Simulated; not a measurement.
# S2CrK, a composed functional: a self-consistent calculation at fixed positions

Program: an electronic-structure code (development build), plane waves with its own PAW datasets. The cell is a known structure type with other elements put in, then strained and with its atoms displaced. It was generated, and needn't be a real material.

## Input

Lengths are in Å, energies in eV and positions fractional. Keys for the starting density, mixing and convergence are left out.

```yaml
crystal:
  lattice:
    - [0.034498, 3.693678, 0.010007]
    - [3.124408, -1.81696, -0.081664]
    - [-0.856337, 1.817434, -7.178614]
  atoms:
    - { symbol: S, position: [0.672113, 0.637791, 0.190728] }
    - { symbol: S, position: [0.121902, 0.253579, 0.857094] }
    - { symbol: Cr, position: [0.337969, 0.999338, 0.038728] }
    - { symbol: K, position: [0.930873, 0.522078, 0.516123] }
kpoints:
  mp_grid: { grid: [6, 6, 3], shift: [0.0, 0.0, 0.0] }
magnetization:
  spin_polarized: false
scf:
  occupations: { method: fermi_dirac }
  lower_state_search: "off"
hamiltonian:
  pseudopotentials: { kind: paw }
  xc: { exchange: { pbe: 0.71, rpbe: 0.29 }, correlation: lyp }
basis:
  ecutwfc: 420
```

## Result

- Free energy: -6730.6297 eV per cell, -1682.6574 eV per atom (its zero depends on the PAW datasets)
- Energy extrapolated to zero smearing: -6730.5345 eV per cell
- Valence electrons: 35
- k-points at the start of the run: 56
- Spin: not polarised

Electrons near each atom are the smooth valence density's integral over a sphere (radii in Å: S 1.32, Cr 1.40, K 1.40). The spheres may overlap, only waves up to 11 Å⁻¹ are summed, and the values aren't ionic charges.

| Atom | Electrons |
|---|---|
| S 1 | 5.52 |
| S 2 | 5.39 |
| Cr 3 | 13.56 |
| K 4 | 7.87 |

Long-wave Fourier components of the smooth valence density, as its integral over the cell times exp(-iG·r), in electrons:

| h k l | d, Å | Re | Im |
|---|---|---|---|
| 0 0 1 | 7.203 | 9.91 | -3.08 |
| 0 0 2 | 3.601 | 11.4 | -4.94 |
| 1 0 0 | 3.166 | 0.45 | -5.49 |
| 0 1 0 | 3.128 | 2.50 | 0.07 |
| 1 -1 1 | 3.111 | -2.22 | -4.36 |
| 1 0 1 | 3.094 | -7.08 | -5.89 |
| 1 -1 0 | 3.055 | -4.68 | -9.46 |
| 0 1 -1 | 2.975 | 9.48 | -0.41 |
| 0 1 1 | 2.773 | 16.1 | -2.67 |
| 1 0 -1 | 2.736 | -9.07 | -13.2 |
| 1 -1 2 | 2.691 | -15.5 | -6.08 |
| 1 0 2 | 2.601 | -0.13 | -2.30 |
| 1 -1 -1 | 2.586 | 3.91 | -3.86 |
| 0 1 -2 | 2.483 | 1.33 | 2.21 |

This state isn't known to be the ground state.
